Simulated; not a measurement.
# Ge2SiY4, r2SCAN: a self-consistent calculation at fixed positions

Program: an electronic-structure code (development build), plane waves with its own PAW datasets. The cell is a known structure type with other elements put in, at an estimated volume, with no exact symmetry. It was generated, and needn't be a real material.

## Input

Lengths are in Å, energies in eV and positions fractional. Keys for the starting density, mixing and convergence are left out.

```yaml
crystal:
  lattice:
    - [5.58066615, -0.0058212, -0.01421601]
    - [-2.79537451, 4.83854553, -0.00651445]
    - [-2.81147593, 1.59325423, 7.72558682]
  atoms:
    - { symbol: Ge, position: [0.419973, 0.593841, 0.242954] }
    - { symbol: Ge, position: [0.266642, 0.732874, 0.796118] }
    - { symbol: Si, position: [0.142291, 0.874978, 0.379011] }
    - { symbol: "Y", position: [0.84827, 0.178367, 0.518881] }
    - { symbol: "Y", position: [0.709231, 0.281494, 0.10311] }
    - { symbol: "Y", position: [0.004246, 0.989097, 0.99682] }
    - { symbol: "Y", position: [0.517555, 0.455867, 0.6213] }
kpoints:
  mp_grid: { grid: [4, 4, 3], shift: [0.0, 0.0, 0.0] }
magnetization:
  spin_polarized: false
scf:
  occupations: { method: fermi_dirac, width: 0.0141 }
  lower_state_search: "off"
hamiltonian:
  pseudopotentials: { kind: paw }
  xc: r2scan
basis:
  ecutwfc: 500
```

## Result

- Free energy: -24681.7471 eV per cell, -3525.9639 eV per atom (its zero depends on the PAW datasets)
- Energy extrapolated to zero smearing: -24681.7430 eV per cell
- Valence electrons: 76
- k-points at the start of the run: 26
- Spin: not polarised

Electrons near each atom are the smooth valence density's integral over a sphere (radii in Å: Ge 1.40, Si 1.40, Y 1.40). The spheres may overlap, only waves up to 11 Å⁻¹ are summed, and the values aren't ionic charges.

| Atom | Electrons |
|---|---|
| Ge 1 | 12.67 |
| Ge 2 | 12.51 |
| Si 3 | 2.88 |
| Y 4 | 8.81 |
| Y 5 | 8.80 |
| Y 6 | 8.78 |
| Y 7 | 8.76 |

Long-wave Fourier components of the smooth valence density, as its integral over the cell times exp(-iG·r), in electrons:

| h k l | d, Å | Re | Im |
|---|---|---|---|
| 0 0 1 | 7.723 | 2.65 | -0.74 |
| 0 1 0 | 4.739 | -7.29 | 4.01 |
| 1 -1 -1 | 4.737 | -7.83 | 2.46 |
| 1 0 0 | 4.721 | -7.55 | -5.07 |
| 1 0 -1 | 4.469 | -2.15 | -8.04 |
| 1 -1 0 | 4.462 | -2.23 | 10.2 |
| 0 1 1 | 4.454 | 0.57 | 9.06 |
| 0 0 2 | 3.861 | -5.03 | -7.25 |
| 0 1 -1 | 3.722 | 10.7 | 0.91 |
| 1 -1 -2 | 3.716 | 8.29 | -1.77 |
| 1 0 1 | 3.696 | 11.2 | 1.59 |
| 1 0 -2 | 3.356 | 4.90 | 11.7 |
| 1 -1 1 | 3.344 | 3.43 | -11.6 |
| 0 1 2 | 3.336 | 2.76 | -13.0 |

This state isn't known to be the ground state.
